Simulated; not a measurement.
# SiLiGa, PBE: a self-consistent calculation at fixed positions

Program: an electronic-structure code (development build), plane waves with its own PAW datasets. The cell is strained, with displaced atoms. It was generated, and needn't be a real material.

## Input

Lengths are in Å, energies in eV and positions fractional. Keys for the starting density, mixing and convergence are left out.

```yaml
crystal:
  lattice:
    - [-0.076716, 3.158699, 3.141549]
    - [3.008443, -0.03135, 3.096183]
    - [2.994733, 3.099622, -0.01764]
  atoms:
    - { symbol: Si, position: [0.471738, 0.455426, 0.558726] }
    - { symbol: Li, position: [0.058333, 0.942305, 0.99237] }
    - { symbol: Ga, position: [0.243579, 0.188839, 0.26755] }
kpoints:
  mp_grid: { grid: [5, 5, 5], shift: [0.0, 0.0, 0.0] }
magnetization:
  spin_polarized: false
scf:
  occupations: { method: fermi_dirac }
  lower_state_search: "off"
hamiltonian:
  pseudopotentials: { kind: paw }
  xc: pbe
basis:
  ecutwfc: 420
```

## Result

- Free energy: -4623.5785 eV per cell, -1541.1928 eV per atom (its zero depends on the PAW datasets)
- Energy extrapolated to zero smearing: -4623.5689 eV per cell
- Valence electrons: 20
- k-points at the start of the run: 63
- Spin: not polarised

Electrons near each atom are the smooth valence density's integral over a sphere (radii in Å: Si 1.40, Li 1.40, Ga 1.40). The spheres may overlap, only waves up to 11 Å⁻¹ are summed, and the values aren't ionic charges.

| Atom | Electrons |
|---|---|
| Si 1 | 3.06 |
| Li 2 | 2.69 |
| Ga 3 | 12.03 |

Long-wave Fourier components of the smooth valence density, as the integral over the cell of the density times exp(-iG·r), in electrons:

| h k l | d, Å | Re | Im |
|---|---|---|---|
| 1 0 0 | 3.653 | 0.65 | -11.1 |
| 0 1 0 | 3.583 | 4.01 | -8.95 |
| 0 0 1 | 3.562 | -0.63 | -9.14 |
| 1 1 1 | 3.533 | -2.63 | 9.29 |
| 1 0 1 | 3.144 | -6.35 | -0.18 |
| 1 1 0 | 3.127 | -5.54 | -3.35 |
| 0 1 1 | 3.038 | -6.07 | -1.83 |
| 2 1 1 | 2.226 | 8.72 | 2.15 |
| 1 -1 0 | 2.217 | 8.39 | -3.60 |
| 0 1 -1 | 2.208 | 8.12 | 4.08 |
| 1 0 -1 | 2.202 | 8.90 | 0.55 |
| 1 2 1 | 2.158 | 7.11 | 5.35 |
| 1 1 2 | 2.154 | 8.75 | 1.59 |
| 2 0 1 | 1.913 | 1.38 | 5.69 |

This state isn't known to be the ground state.
